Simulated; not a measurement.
# F6Rb2Te, r2SCANh: a self-consistent calculation at fixed positions

Program: an electronic-structure code (development build), plane waves with its own PAW datasets. The cell is a known structure type with other elements put in, at an estimated volume. It was generated, and needn't be a real material.

## Input

Lengths are in Å, energies in eV and positions fractional. Keys for the starting density, mixing and convergence are left out.

```yaml
crystal:
  lattice:
    - [0.0, 4.594997, 4.594997]
    - [4.594997, 0.0, 4.594997]
    - [4.594997, 4.594997, 0.0]
  atoms:
    - { symbol: F, position: [0.75, 0.25, 0.25] }
    - { symbol: F, position: [0.25, 0.75, 0.25] }
    - { symbol: F, position: [0.25, 0.75, 0.75] }
    - { symbol: F, position: [0.75, 0.25, 0.75] }
    - { symbol: F, position: [0.25, 0.25, 0.75] }
    - { symbol: F, position: [0.75, 0.75, 0.25] }
    - { symbol: Rb, position: [0.25, 0.25, 0.25] }
    - { symbol: Rb, position: [0.75, 0.75, 0.75] }
    - { symbol: Te, position: [0.0, 0.0, 0.0] }
kpoints:
  mp_grid: { grid: [2, 2, 2], shift: [0, 0, 0] }
magnetization:
  spin_polarized: false
scf:
  occupations: { method: fermi_dirac }
hamiltonian:
  pseudopotentials: { kind: paw }
  xc: r2scanh
basis:
  ecutwfc: 500
```

## Result

The hybrid ran on the mesh above. Its free energy and density were then corrected to a 4×4×4 mesh, by adding the change that an r2SCAN run showed between the two meshes.

- Free energy: -18411.1381 eV per cell, -2045.6820 eV per atom (its zero depends on the PAW datasets)
- Valence electrons: 76
- k-points at the start of the run: 3
- Spin: not polarised

Electrons near each atom are the smooth valence density's integral over a sphere (radii in Å: F 0.96, Rb 1.40, Te 1.40). The spheres may overlap, only waves up to 11 Å⁻¹ are summed, and the values aren't ionic charges.

| Atom | Electrons |
|---|---|
| F 1 | 6.63 |
| F 2 | 6.63 |
| F 3 | 6.63 |
| F 4 | 6.63 |
| F 5 | 6.63 |
| F 6 | 6.63 |
| Rb 7 | 7.43 |
| Rb 8 | 7.43 |
| Te 9 | 13.43 |

Long-wave Fourier components of the smooth valence density, as its integral over the cell times exp(-iG·r), in electrons:

| h k l | d, Å | Re | Im |
|---|---|---|---|
| 0 0 1 | 5.306 | 12.5 | 0.00 |
| 0 1 0 | 5.306 | 12.5 | 0.00 |
| 1 0 0 | 5.306 | 12.5 | 0.00 |
| 1 1 1 | 5.306 | 12.5 | 0.00 |
| 0 1 1 | 4.595 | 12.5 | 0.00 |
| 1 0 1 | 4.595 | 12.5 | 0.00 |
| 1 1 0 | 4.595 | 12.5 | 0.00 |
| 0 1 -1 | 3.249 | 7.38 | 0.00 |
| 1 0 -1 | 3.249 | 7.38 | 0.00 |
| 1 1 2 | 3.249 | 7.38 | 0.00 |
| 1 2 1 | 3.249 | 7.38 | 0.00 |
| 1 -1 0 | 3.249 | 7.38 | 0.00 |
| 2 1 1 | 3.249 | 7.38 | 0.00 |
| 0 1 2 | 2.771 | 8.56 | 0.00 |

This state isn't known to be the ground state.
